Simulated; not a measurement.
# Mn2Ge2Ba, PBE: a self-consistent calculation at fixed positions

Program: an electronic-structure code (development build), plane waves with its own PAW datasets. The cell is a known structure type with other elements put in, then strained and with its atoms displaced. It was generated, and needn't be a real material.

## Input

Lengths are in Å, energies in eV and positions fractional. Keys for the starting density, mixing and convergence are left out.

```yaml
crystal:
  lattice:
    - [-0.000884, 4.535826, 0.001346]
    - [4.539697, -0.000884, 0.001545]
    - [2.267533, 2.265839, -5.500148]
  atoms:
    - { symbol: Mn, position: [0.751996, 0.250769, 0.497062] }
    - { symbol: Mn, position: [0.247811, 0.742052, 0.504447] }
    - { symbol: Ge, position: [0.398168, 0.389081, 0.225594] }
    - { symbol: Ge, position: [0.604422, 0.617331, 0.771624] }
    - { symbol: Ba, position: [0.999656, 0.003983, 0.991593] }
kpoints:
  mp_grid: { grid: [4, 4, 3], shift: [0.5, 0.5, 0.0] }
magnetization:
  spin_polarized: false
scf:
  occupations: { method: fermi_dirac }
  lower_state_search: "off"
hamiltonian:
  pseudopotentials: { kind: paw }
  xc: pbe
basis:
  ecutwfc: 420
```

## Result

- Free energy: -22335.4514 eV per cell, -4467.0903 eV per atom (its zero depends on the PAW datasets)
- Energy extrapolated to zero smearing: -22335.2663 eV per cell
- Valence electrons: 68
- k-points at the start of the run: 24
- Spin: not polarised

Electrons near each atom are the smooth valence density's integral over a sphere (radii in Å: Mn 1.40, Ge 1.40, Ba 1.40). The spheres may overlap, only waves up to 11 Å⁻¹ are summed, and the values aren't ionic charges.

| Atom | Electrons |
|---|---|
| Mn 1 | 14.08 |
| Mn 2 | 14.08 |
| Ge 3 | 12.94 |
| Ge 4 | 12.96 |
| Ba 5 | 7.37 |

Long-wave Fourier components of the smooth valence density, as its integral over the cell times exp(-iG·r), in electrons:

| h k l | d, Å | Re | Im |
|---|---|---|---|
| 0 0 1 | 5.502 | -16.1 | 0.53 |
| 0 1 0 | 4.198 | -12.2 | 0.19 |
| 0 1 1 | 4.196 | -11.6 | 0.35 |
| 1 0 0 | 4.194 | -12.2 | 0.16 |
| 1 0 1 | 4.193 | -10.4 | 0.29 |
| 1 -1 0 | 3.209 | 2.27 | 0.82 |
| 1 1 1 | 3.208 | 2.28 | -0.68 |
| 0 1 -1 | 2.854 | 14.3 | -0.50 |
| 1 0 -1 | 2.853 | 11.4 | -0.31 |
| 0 1 2 | 2.852 | 13.5 | 0.22 |
| 1 0 2 | 2.851 | 13.5 | 0.44 |
| 1 1 0 | 2.772 | 26.3 | 0.29 |
| 1 -1 1 | 2.772 | 23.9 | -0.27 |
| 1 -1 -1 | 2.772 | 26.5 | -0.40 |

This state isn't known to be the ground state.
